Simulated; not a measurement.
# GeBaS6, a composed functional: a self-consistent calculation at fixed positions

Program: an electronic-structure code (development build), plane waves with its own PAW datasets. The cell is a known structure type with other elements put in, then strained and with its atoms displaced. It was generated, and needn't be a real material.

## Input

Lengths are in Å, energies in eV and positions fractional. Keys for the starting density, mixing and convergence are left out.

```yaml
crystal:
  lattice:
    - [5.443197, -0.022127, 0.00322]
    - [-0.781343, 5.48275, -0.00234]
    - [-0.752734, -0.887255, 5.303165]
  atoms:
    - { symbol: Ge, position: [0.006898, 0.039756, 0.001717] }
    - { symbol: Ba, position: [0.48261, 0.490237, 0.488384] }
    - { symbol: S, position: [0.737894, 0.750674, 0.111154] }
    - { symbol: S, position: [0.042306, 0.72354, 0.740867] }
    - { symbol: S, position: [0.728977, 0.058719, 0.71586] }
    - { symbol: S, position: [0.260588, 0.31349, 0.875733] }
    - { symbol: S, position: [0.309067, 0.954286, 0.280976] }
    - { symbol: S, position: [0.863154, 0.236185, 0.227328] }
kpoints:
  mp_grid: { grid: [2, 2, 2], shift: [0, 0, 0] }
magnetization:
  spin_polarized: false
scf:
  occupations: { method: fermi_dirac, width: 0.0271 }
hamiltonian:
  pseudopotentials: { kind: paw }
  xc:
    exchange: pbe
    correlation: pbe
    exx: { coeff: 0.323, omega: 0.222 }
basis:
  ecutwfc: 420
```

## Result

The hybrid ran on the mesh above. Its free energy and density were then corrected to a 4×4×4 mesh, by adding the change that a PBE run showed between the two meshes.

- Free energy: -15662.6937 eV per cell, -1957.8367 eV per atom (its zero depends on the PAW datasets)
- Valence electrons: 60
- k-points at the start of the run: 8
- Spin: not polarised

Electrons near each atom are the smooth valence density's integral over a sphere (radii in Å: Ge 1.40, Ba 1.40, S 1.32). The spheres may overlap, only waves up to 11 Å⁻¹ are summed, and the values aren't ionic charges.

| Atom | Electrons |
|---|---|
| Ge 1 | 14.98 |
| Ba 2 | 7.44 |
| S 3 | 5.18 |
| S 4 | 5.24 |
| S 5 | 5.40 |
| S 6 | 5.36 |
| S 7 | 5.27 |
| S 8 | 5.69 |

Long-wave Fourier components of the smooth valence density, as its integral over the cell times exp(-iG·r), in electrons:

| h k l | d, Å | Re | Im |
|---|---|---|---|
| 0 1 0 | 5.404 | 11.6 | -3.53 |
| 1 0 0 | 5.315 | 9.78 | 1.19 |
| 0 0 1 | 5.303 | 10.6 | -0.34 |
| 1 -1 0 | 4.154 | 15.3 | 3.73 |
| 0 1 -1 | 4.144 | 13.9 | -0.84 |
| 1 0 -1 | 4.100 | 14.8 | -1.68 |
| 1 1 0 | 3.506 | 11.6 | 0.12 |
| 0 1 1 | 3.505 | 12.2 | -4.16 |
| 1 0 1 | 3.483 | 16.2 | 2.37 |
| 1 -1 1 | 3.272 | 9.91 | 4.16 |
| 1 -1 -1 | 3.268 | 11.2 | 2.26 |
| 1 1 -1 | 3.264 | 13.2 | -1.54 |
| 0 2 0 | 2.702 | 6.06 | -3.82 |
| 1 1 1 | 2.673 | -4.39 | -3.97 |

This state isn't known to be the ground state.
